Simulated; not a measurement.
# Sn3Pr, PBE: a self-consistent calculation at fixed positions

Program: an electronic-structure code (development build), plane waves with its own PAW datasets. The cell is strained, with displaced atoms. It was generated, and needn't be a real material.

## Input

Lengths are in Å, energies in eV and positions fractional. Keys for the starting density, mixing and convergence are left out.

```yaml
crystal:
  lattice:
    - [4.782569, -0.069247, 0.082969]
    - [-0.069247, 4.678836, 0.008189]
    - [0.082969, 0.008189, 4.880564]
  atoms:
    - { symbol: Sn, position: [0.006092, 0.494864, 0.451226] }
    - { symbol: Sn, position: [0.506345, 0.955121, 0.482808] }
    - { symbol: Sn, position: [0.469587, 0.507423, 0.050987] }
    - { symbol: Pr, position: [0.030714, 0.045683, 0.029503] }
kpoints:
  mp_grid: { grid: [4, 4, 4], shift: [0.0, 0.0, 0.0] }
magnetization:
  spin_polarized: true
scf:
  occupations: { method: tetrahedron }
hamiltonian:
  pseudopotentials: { kind: paw }
  xc: pbe
basis:
  ecutwfc: 420
```

## Result

- Free energy: -25008.5131 eV per cell, -6252.1283 eV per atom (its zero depends on the PAW datasets)
- Valence electrons: 55
- k-points at the start of the run: 36
- Spin: collinear
- Total spin moment of the cell: about 2.5 μB

Electrons near each atom are the smooth valence density's integral over a sphere (radii in Å: Sn 1.40, Pr 1.40). The spheres may overlap, only waves up to 11 Å⁻¹ are summed, and the values aren't ionic charges. The spin moments are the program's own, from other spheres that don't overlap.

| Atom | Electrons | Spin moment, μB |
|---|---|---|
| Sn 1 | 12.28 | 0.03 |
| Sn 2 | 12.22 | 0.02 |
| Sn 3 | 12.29 | 0.03 |
| Pr 4 | 10.54 | 2.19 |

Long-wave Fourier components of the smooth valence density, as its integral over the cell times exp(-iG·r), in electrons:

| h k l | d, Å | Re | Im |
|---|---|---|---|
| 0 0 1 | 4.878 | -2.09 | -9.73 |
| 1 0 0 | 4.779 | -1.93 | -3.82 |
| 0 1 0 | 4.677 | -2.78 | 0.62 |
| 1 0 1 | 3.474 | -2.55 | -3.22 |
| 1 -1 0 | 3.393 | -2.24 | 6.21 |
| 0 1 1 | 3.383 | -2.47 | -0.26 |
| 0 1 -1 | 3.369 | -2.34 | -7.02 |
| 1 0 -1 | 3.357 | -0.91 | -2.68 |
| 1 1 0 | 3.295 | -3.09 | -3.74 |
| 1 -1 1 | 2.814 | 27.7 | -0.96 |
| 1 1 1 | 2.765 | 25.6 | 0.43 |
| 1 -1 -1 | 2.758 | 24.9 | -0.53 |
| 1 1 -1 | 2.697 | 25.4 | 0.64 |
| 0 0 2 | 2.439 | 20.9 | -0.25 |

This state isn't known to be the ground state. An open f shell has many self-consistent states, and a run often ends in a higher one.
